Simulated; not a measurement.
# MoHSiAs, PBE with spin-orbit coupling: a self-consistent calculation at fixed positions

Program: an electronic-structure code (development build), plane waves with its own PAW datasets. The cell is a known structure type with other elements put in, at an estimated volume. It was generated, and needn't be a real material.

## Input

Lengths are in Å, energies in eV and positions fractional. Keys for the starting density, mixing and convergence are left out.

```yaml
crystal:
  lattice:
    - [3.98113569, 0.0, 0.0]
    - [-1.99056835, 3.447766, 0.0]
    - [0.0, 0.0, 4.87778187]
  atoms:
    - { symbol: Mo, position: [0.0, 0.0, 0.0], spin: 2, spin_axis: [0.0, 0.0, 1.0] }
    - { symbol: H, position: [0.6667, 0.3333, 0.8759] }
    - { symbol: Si, position: [0.3333, 0.6667, 0.4555] }
    - { symbol: As, position: [0.6667, 0.3333, 0.5423] }
kpoints:
  mp_grid: { grid: [5, 5, 4], shift: [0.0, 0.0, 0.5] }
magnetization:
  noncollinear: true
  spin_orbit: true
scf:
  occupations: { method: gaussian, width: 0.0101 }
hamiltonian:
  pseudopotentials: { kind: paw_fr }
  xc: pbe
basis:
  ecutwfc: 420
```

## Result

- Free energy: -10459.9776 eV per cell, -2614.9944 eV per atom (its zero depends on the PAW datasets)
- Energy extrapolated to zero smearing: -10459.9775 eV per cell
- Valence electrons: 34
- k-points at the start of the run: 50
- Spin: spinor wavefunctions
- Total spin moment of the cell: about (0.0, 0.0, 3.8) μB

Electrons near each atom are the smooth valence density's integral over a sphere (radii in Å: Mo 1.40, H 0.66, Si 1.40, As 1.40). The spheres may overlap, only waves up to 11 Å⁻¹ are summed, and the values aren't ionic charges. The spin moments are the program's own, under a smooth weight round each atom that overlaps its neighbours', so an atom can show some of a neighbour's spin and they needn't add up to the total.

| Atom | Electrons | Spin moment (x, y, z), μB |
|---|---|---|
| Mo 1 | 12.19 | 0.00, 0.00, 2.44 |
| H 2 | 0.66 | 0.00, 0.00, 0.25 |
| Si 3 | 3.46 | 0.00, 0.00, 0.04 |
| As 4 | 14.42 | 0.00, 0.00, 0.07 |

Long-wave Fourier components of the smooth valence density, as its integral over the cell times exp(-iG·r), in electrons:

| h k l | d, Å | Re | Im |
|---|---|---|---|
| 0 0 1 | 4.878 | -2.99 | 3.17 |
| 0 1 0 | 3.448 | 2.20 | -8.74 |
| 1 0 0 | 3.448 | 2.20 | 8.74 |
| 1 -1 0 | 3.448 | 2.19 | -8.73 |
| 0 1 1 | 2.816 | 14.8 | 5.59 |
| 0 1 -1 | 2.816 | 9.26 | 8.30 |
| 1 0 1 | 2.816 | 9.26 | -8.30 |
| 1 0 -1 | 2.816 | 14.8 | -5.59 |
| 1 -1 1 | 2.816 | 14.8 | 5.59 |
| 1 -1 -1 | 2.816 | 9.26 | 8.30 |
| 0 0 2 | 2.439 | 13.9 | -3.69 |
| 0 1 2 | 1.991 | -1.45 | -3.69 |
| 0 1 -2 | 1.991 | 4.07 | -6.93 |
| 1 0 2 | 1.991 | 4.07 | 6.93 |

This state isn't known to be the ground state.
